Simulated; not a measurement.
# Ba2Na2O6B2, a composed functional: a self-consistent calculation at fixed positions

Program: an electronic-structure code (development build), plane waves with its own PAW datasets. The cell matches entry 2003991 of the Crystallography Open Database, at 1.026 times its volume per atom.

## Input

Lengths are in Å, energies in eV and positions fractional. Keys for the starting density, mixing and convergence are left out.

```yaml
crystal:
  lattice:
    - [4.821172, 2.802139, 0.0]
    - [4.821172, -2.802139, 0.0]
    - [0.958718, 0.0, -6.157384]
  atoms:
    - { symbol: Ba, position: [0.6666, 0.6666, 0.2564] }
    - { symbol: Ba, position: [0.3334, 0.3334, 0.7436] }
    - { symbol: Na, position: [0.0, 0.0, 0.0] }
    - { symbol: Na, position: [0.0, 0.0, 0.5] }
    - { symbol: O, position: [0.7977, 0.7977, 0.822] }
    - { symbol: O, position: [0.2023, 0.2023, 0.178] }
    - { symbol: O, position: [0.8153, 0.3893, 0.709] }
    - { symbol: O, position: [0.6107, 0.1847, 0.291] }
    - { symbol: O, position: [0.1847, 0.6107, 0.291] }
    - { symbol: O, position: [0.3893, 0.8153, 0.709] }
    - { symbol: B, position: [0.668, 0.668, 0.743] }
    - { symbol: B, position: [0.332, 0.332, 0.257] }
kpoints:
  mp_grid: { grid: [4, 4, 3], shift: [0.0, 0.0, 0.5] }
magnetization:
  spin_polarized: false
scf:
  occupations: { method: methfessel_paxton, width: 0.0136 }
  lower_state_search: "off"
hamiltonian:
  pseudopotentials: { kind: paw }
  xc:
    exchange: { pbe: { weight: 1.0, kappa: 1.134, mu: 0.103 } }
    correlation: pbe
basis:
  ecutwfc: 420
```

## Result

- Free energy: -18271.8923 eV per cell, -1522.6577 eV per atom (its zero depends on the PAW datasets)
- Energy extrapolated to zero smearing: -18271.8923 eV per cell
- Valence electrons: 80
- k-points at the start of the run: 17
- Spin: not polarised

Electrons near each atom are the smooth valence density's integral over a sphere (radii in Å: Ba 1.40, Na 1.40, O 0.95, B 1.15). The spheres may overlap, only waves up to 11 Å⁻¹ are summed, and the values aren't ionic charges.

| Atom | Electrons |
|---|---|
| Ba 1 | 7.38 |
| Ba 2 | 7.38 |
| Na 3 | 8.35 |
| Na 4 | 8.40 |
| O 5 | 5.78 |
| O 6 | 5.78 |
| O 7 | 5.81 |
| O 8 | 5.81 |
| O 9 | 5.81 |
| O 10 | 5.81 |
| B 11 | 5.24 |
| B 12 | 5.24 |

Long-wave Fourier components of the smooth valence density, as the integral over the cell of the density times exp(-iG·r), in electrons:

| h k l | d, Å | Re | Im |
|---|---|---|---|
| 0 0 1 | 6.157 | -1.66 | 0.00 |
| 0 1 0 | 4.831 | 6.46 | 0.00 |
| 1 0 0 | 4.831 | 6.46 | 0.00 |
| 1 1 0 | 4.764 | 4.30 | 0.00 |
| 1 1 1 | 4.084 | 2.76 | 0.00 |
| 0 1 1 | 3.953 | -3.03 | 0.00 |
| 1 0 1 | 3.953 | -3.03 | 0.00 |
| 0 1 -1 | 3.664 | 8.49 | 0.00 |
| 1 0 -1 | 3.664 | 8.49 | 0.00 |
| 1 1 -1 | 3.515 | -13.1 | 0.00 |
| 0 0 2 | 3.079 | -18.2 | 0.00 |
| 1 -1 0 | 2.802 | 14.0 | 0.00 |
| 1 1 2 | 2.789 | 5.35 | 0.00 |
| 1 2 0 | 2.763 | 15.3 | 0.00 |

This state isn't known to be the ground state.
